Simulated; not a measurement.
# PtCoF6, PBE +U: a self-consistent calculation at fixed positions

Program: an electronic-structure code (development build), plane waves with its own PAW datasets. The cell is strained, with displaced atoms. It was generated, and needn't be a real material.

## Input

Lengths are in Å, energies in eV and positions fractional. Keys for the starting density, mixing and convergence are left out.

```yaml
crystal:
  lattice:
    - [4.82641, -0.010045, 0.039675]
    - [-2.421904, 4.114277, -0.073587]
    - [0.042327, -2.796641, 4.560424]
  atoms:
    - { symbol: Pt, position: [0.963419, 0.983983, 0.992443] }
    - { symbol: Co, position: [0.508352, 0.981444, 0.489245] }
    - { symbol: F, position: [0.216072, 0.842873, 0.758936] }
    - { symbol: F, position: [0.898696, 0.099517, 0.696425] }
    - { symbol: F, position: [0.689704, 0.560395, 0.787885] }
    - { symbol: F, position: [0.754615, 0.055921, 0.222859] }
    - { symbol: F, position: [0.11152, 0.881543, 0.200475] }
    - { symbol: F, position: [0.34651, 0.467927, 0.217845] }
kpoints:
  mp_grid: { grid: [5, 5, 4], shift: [0.0, 0.5, 0.0] }
magnetization:
  spin_polarized: true
scf:
  occupations: { method: fermi_dirac }
hamiltonian:
  pseudopotentials: { kind: paw }
  xc: pbe
  hubbard:
    projectors: all-electron-ortho-atomic
    sites: [{ species: Co, l: d, u_eff: 6.76 }]
basis:
  ecutwfc: 420
```

## Result

- Free energy: -22483.3794 eV per cell, -2810.4224 eV per atom (its zero depends on the PAW datasets)
- Energy extrapolated to zero smearing: -22483.3794 eV per cell
- Valence electrons: 77
- k-points at the start of the run: 51
- Spin: collinear
- Total spin moment of the cell: about 3.0 μB

Electrons near each atom are the smooth valence density's integral over a sphere (radii in Å: Pt 1.40, Co 1.39, F 0.96). The spheres may overlap, only waves up to 11 Å⁻¹ are summed, and the values aren't ionic charges. The spin moments are the program's own, from other spheres that don't overlap.

| Atom | Electrons | Spin moment, μB |
|---|---|---|
| Pt 1 | 21.20 | 0.02 |
| Co 2 | 16.83 | 2.53 |
| F 3 | 6.82 | 0.02 |
| F 4 | 6.79 | 0.03 |
| F 5 | 7.40 | 0.01 |
| F 6 | 7.19 | 0.02 |
| F 7 | 6.96 | 0.01 |
| F 8 | 6.91 | 0.03 |

Eigenvalues of the Hubbard occupation matrices (spin up; spin down):

- Co 2 3d: 0.99 0.99 1.00 1.00 1.00; 0.04 0.08 0.09 1.00 1.00

Long-wave Fourier components of the smooth valence density, as the integral over the cell of the density times exp(-iG·r), in electrons:

| h k l | d, Å | Re | Im |
|---|---|---|---|
| 0 0 1 | 4.523 | 3.49 | -0.29 |
| 1 0 0 | 3.973 | 4.10 | 4.06 |
| 0 1 -1 | 3.960 | 0.66 | 4.08 |
| 1 -1 0 | 3.955 | 4.17 | 5.02 |
| 1 -1 1 | 3.595 | 33.1 | -3.91 |
| 1 0 -1 | 3.541 | 29.0 | -3.25 |
| 0 1 0 | 3.475 | 31.4 | 7.07 |
| 0 1 -2 | 2.649 | 18.5 | 2.31 |
| 1 0 1 | 2.629 | 14.8 | 3.67 |
| 1 -1 -1 | 2.597 | 15.1 | -3.27 |
| 2 -1 0 | 2.413 | 8.68 | 1.81 |
| 1 -2 1 | 2.386 | 6.60 | -4.50 |
| 1 1 -1 | 2.378 | 4.77 | 1.90 |
| 1 -1 2 | 2.303 | -1.10 | 0.76 |

This state isn't known to be the ground state.
